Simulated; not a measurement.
# B2H2P4K4, r2SCAN: a self-consistent calculation at fixed positions

Program: an electronic-structure code (development build), plane waves with its own PAW datasets. The cell is a known structure type with other elements put in, then strained and with its atoms displaced. It was generated, and needn't be a real material.

## Input

Lengths are in Å, energies in eV and positions fractional. Keys for the starting density, mixing and convergence are left out.

```yaml
crystal:
  lattice:
    - [-0.039455, 4.800911, 0.053532]
    - [5.902093, -2.449985, -0.000837]
    - [-0.122269, 2.289987, -9.727106]
  atoms:
    - { symbol: B, position: [0.487057, 0.986172, 0.001559] }
    - { symbol: H, position: [0.297919, 0.459148, 0.868759] }
    - { symbol: H, position: [0.710965, 0.540949, 0.133962] }
    - { symbol: P, position: [0.458136, 0.302461, 0.377214] }
    - { symbol: P, position: [0.523568, 0.685873, 0.627659] }
    - { symbol: K, position: [0.015929, 0.847106, 0.820989] }
    - { symbol: K, position: [0.981254, 0.141184, 0.181764] }
    - { symbol: B, position: [0.497665, 0.499664, 0.501754] }
    - { symbol: P, position: [0.33089, 0.749915, 0.090618] }
    - { symbol: P, position: [0.666634, 0.229145, 0.912528] }
    - { symbol: K, position: [0.170477, 0.768898, 0.407051] }
    - { symbol: K, position: [0.823135, 0.242727, 0.593513] }
kpoints:
  mp_grid: { grid: [4, 3, 2], shift: [0.0, 0.5, 0.0] }
magnetization:
  spin_polarized: false
scf:
  occupations: { method: fermi_dirac }
  lower_state_search: "off"
hamiltonian:
  pseudopotentials: { kind: paw }
  xc: r2scan
basis:
  ecutwfc: 500
```

## Result

- Free energy: -9549.6387 eV per cell, -795.8032 eV per atom (its zero depends on the PAW datasets)
- Energy extrapolated to zero smearing: -9549.5848 eV per cell
- Valence electrons: 64
- k-points at the start of the run: 14
- Spin: not polarised

Electrons near each atom are the smooth valence density's integral over a sphere (radii in Å: B 1.15, H 0.66, P 1.39, K 1.40). The spheres may overlap, only waves up to 11 Å⁻¹ are summed, and the values aren't ionic charges.

| Atom | Electrons |
|---|---|
| B 1 | 3.46 |
| H 2 | 0.44 |
| H 3 | 0.44 |
| P 4 | 4.83 |
| P 5 | 4.87 |
| K 6 | 7.85 |
| K 7 | 7.84 |
| B 8 | 3.51 |
| P 9 | 4.69 |
| P 10 | 4.64 |
| K 11 | 7.87 |
| K 12 | 7.87 |

Long-wave Fourier components of the smooth valence density, as its integral over the cell times exp(-iG·r), in electrons:

| h k l | d, Å | Re | Im |
|---|---|---|---|
| 0 0 1 | 9.752 | -4.20 | -0.02 |
| 0 1 0 | 5.881 | 5.91 | 0.40 |
| 0 1 -1 | 5.070 | 11.6 | 1.25 |
| 0 1 1 | 5.003 | 5.18 | -0.09 |
| 0 0 2 | 4.876 | 3.94 | -0.01 |
| 1 -1 0 | 4.372 | -5.78 | -0.40 |
| 1 -1 1 | 4.343 | 3.95 | 0.06 |
| 1 0 0 | 4.333 | 4.89 | -0.33 |
| 1 0 1 | 4.284 | -5.80 | -0.22 |
| 0 1 -2 | 3.782 | 4.11 | -0.82 |
| 0 1 2 | 3.726 | -12.0 | 0.60 |
| 1 -1 -1 | 3.710 | -0.97 | 1.02 |
| 1 0 -1 | 3.700 | 8.43 | 0.34 |
| 1 -1 2 | 3.658 | 8.87 | -0.03 |

This state isn't known to be the ground state.
